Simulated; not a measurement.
# F8Li4Cs4, r2SCAN: a self-consistent calculation at fixed positions

Program: an electronic-structure code (development build), plane waves with its own PAW datasets. The cell matches entry 4343820 of the Crystallography Open Database, at 1.032 times its volume per atom.

## Input

Lengths are in Å, energies in eV and positions fractional. Keys for the starting density, mixing and convergence are left out.

```yaml
crystal:
  lattice:
    - [6.072767, 0.0, 0.0]
    - [3.036384, -5.880783, 0.0]
    - [0.116848, 0.0, -8.264601]
  atoms:
    - { symbol: F, position: [0.663, 0.674, 0.75] }
    - { symbol: F, position: [0.337, 0.326, 0.25] }
    - { symbol: Li, position: [0.459, 0.582, 0.638] }
    - { symbol: Li, position: [0.959, 0.582, 0.862] }
    - { symbol: Li, position: [0.541, 0.418, 0.362] }
    - { symbol: Li, position: [0.041, 0.418, 0.138] }
    - { symbol: Cs, position: [0.6617, 0.1822, 0.9275] }
    - { symbol: Cs, position: [0.1561, 0.1822, 0.5725] }
    - { symbol: Cs, position: [0.3383, 0.8178, 0.0725] }
    - { symbol: Cs, position: [0.8439, 0.8178, 0.4275] }
    - { symbol: F, position: [0.151, 0.698, 0.75] }
    - { symbol: F, position: [0.849, 0.302, 0.25] }
    - { symbol: F, position: [0.601, 0.286, 0.577] }
    - { symbol: F, position: [0.113, 0.286, 0.923] }
    - { symbol: F, position: [0.399, 0.714, 0.423] }
    - { symbol: F, position: [0.887, 0.714, 0.077] }
kpoints:
  mp_grid: { grid: [4, 3, 2], shift: [0.5, 0.0, 0.5] }
magnetization:
  spin_polarized: false
scf:
  occupations: { method: fermi_dirac, width: 0.0147 }
  lower_state_search: "off"
hamiltonian:
  pseudopotentials: { kind: paw }
  xc: r2scan
basis:
  ecutwfc: 500
```

## Result

- Free energy: -30067.2141 eV per cell, -1879.2009 eV per atom (its zero depends on the PAW datasets)
- Energy extrapolated to zero smearing: -30067.2141 eV per cell
- Valence electrons: 104
- k-points at the start of the run: 12
- Spin: not polarised

Electrons near each atom are the smooth valence density's integral over a sphere (radii in Å: F 0.96, Li 1.40, Cs 1.40). The spheres may overlap, only waves up to 11 Å⁻¹ are summed, and the values aren't ionic charges.

| Atom | Electrons |
|---|---|
| F 1 | 6.73 |
| F 2 | 6.73 |
| Li 3 | 4.06 |
| Li 4 | 4.06 |
| Li 5 | 4.06 |
| Li 6 | 4.06 |
| Cs 7 | 6.69 |
| Cs 8 | 6.69 |
| Cs 9 | 6.69 |
| Cs 10 | 6.69 |
| F 11 | 6.72 |
| F 12 | 6.72 |
| F 13 | 6.74 |
| F 14 | 6.74 |
| F 15 | 6.74 |
| F 16 | 6.74 |

Long-wave Fourier components of the smooth valence density, as its integral over the cell times exp(-iG·r), in electrons:

| h k l | d, Å | Re | Im |
|---|---|---|---|
| 0 1 0 | 5.881 | -14.5 | 0.00 |
| 1 0 0 | 5.396 | 0.59 | 0.00 |
| 1 1 0 | 5.396 | 0.59 | 0.00 |
| 0 1 1 | 4.792 | -6.75 | 0.00 |
| 0 1 -1 | 4.792 | 6.75 | 0.00 |
| 1 0 1 | 4.544 | 13.0 | 0.00 |
| 1 1 1 | 4.544 | -13.0 | 0.00 |
| 1 0 -1 | 4.492 | 13.6 | 0.00 |
| 1 1 -1 | 4.492 | -13.6 | 0.00 |
| 0 0 2 | 4.132 | -0.59 | 0.00 |
| 0 1 2 | 3.381 | 11.2 | 0.00 |
| 0 1 -2 | 3.381 | 11.2 | 0.00 |
| 1 0 2 | 3.301 | -0.31 | 0.00 |
| 1 1 2 | 3.301 | -0.31 | 0.00 |

This state isn't known to be the ground state.
